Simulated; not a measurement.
# N6Ba2MoCo, a composed functional +U: a self-consistent calculation at fixed positions

Program: an electronic-structure code (development build), plane waves with its own PAW datasets. The cell is a known structure type with other elements put in, at an estimated volume. It was generated, and needn't be a real material.

## Input

Lengths are in Å, energies in eV and positions fractional. Keys for the starting density, mixing and convergence are left out.

```yaml
crystal:
  lattice:
    - [0.0, 4.126503, 4.126503]
    - [4.126503, 0.0, 4.126503]
    - [4.126503, 4.126503, 0.0]
  atoms:
    - { symbol: "N", position: [0.7386, 0.2614, 0.2614] }
    - { symbol: "N", position: [0.2614, 0.7386, 0.2614] }
    - { symbol: "N", position: [0.2614, 0.7386, 0.7386] }
    - { symbol: "N", position: [0.7386, 0.2614, 0.7386] }
    - { symbol: "N", position: [0.2614, 0.2614, 0.7386] }
    - { symbol: "N", position: [0.7386, 0.7386, 0.2614] }
    - { symbol: Ba, position: [0.25, 0.25, 0.25] }
    - { symbol: Ba, position: [0.75, 0.75, 0.75] }
    - { symbol: Mo, position: [0.5, 0.5, 0.5] }
    - { symbol: Co, position: [0.0, 0.0, 0.0] }
kpoints:
  mp_grid: { grid: [4, 4, 4], shift: [0.0, 0.0, 0.0] }
magnetization:
  spin_polarized: false
scf:
  occupations: { method: fermi_dirac }
  lower_state_search: "off"
hamiltonian:
  pseudopotentials: { kind: paw }
  xc: { exchange: r2scan, correlation: pbe }
  hubbard:
    projectors: all-electron-ortho-atomic
    sites: [{ species: Co, l: d, u_eff: 5.6 }]
basis:
  ecutwfc: 500
```

## Result

- Free energy: -24329.5142 eV per cell, -2432.9514 eV per atom (its zero depends on the PAW datasets)
- Energy extrapolated to zero smearing: -24329.3704 eV per cell
- Valence electrons: 81
- k-points at the start of the run: 8
- Spin: not polarised

Electrons near each atom are the smooth valence density's integral over a sphere (radii in Å: N 1.02, Ba 1.40, Mo 1.40, Co 1.39). The spheres may overlap, only waves up to 11 Å⁻¹ are summed, and the values aren't ionic charges.

| Atom | Electrons |
|---|---|
| N 1 | 4.73 |
| N 2 | 4.73 |
| N 3 | 4.73 |
| N 4 | 4.73 |
| N 5 | 4.73 |
| N 6 | 4.73 |
| Ba 7 | 7.42 |
| Ba 8 | 7.42 |
| Mo 9 | 13.62 |
| Co 10 | 16.47 |

Eigenvalues of the Hubbard occupation matrices (for one spin):

- Co 10 3d: 0.34 0.34 0.99 0.99 0.99

Long-wave Fourier components of the smooth valence density, as its integral over the cell times exp(-iG·r), in electrons:

| h k l | d, Å | Re | Im |
|---|---|---|---|
| 0 0 1 | 4.765 | 2.26 | 0.00 |
| 0 1 0 | 4.765 | 2.26 | 0.00 |
| 1 0 0 | 4.765 | 2.26 | 0.00 |
| 1 1 1 | 4.765 | 2.26 | 0.00 |
| 0 1 1 | 4.127 | 21.4 | 0.00 |
| 1 0 1 | 4.127 | 21.4 | 0.00 |
| 1 1 0 | 4.127 | 21.4 | 0.00 |
| 0 1 -1 | 2.918 | 19.5 | 0.00 |
| 1 0 -1 | 2.918 | 19.5 | 0.00 |
| 1 1 2 | 2.918 | 19.5 | 0.00 |
| 1 2 1 | 2.918 | 19.5 | 0.00 |
| 1 -1 0 | 2.918 | 19.5 | 0.00 |
| 2 1 1 | 2.918 | 19.5 | 0.00 |
| 0 1 2 | 2.488 | 5.58 | 0.00 |

This state isn't known to be the ground state.
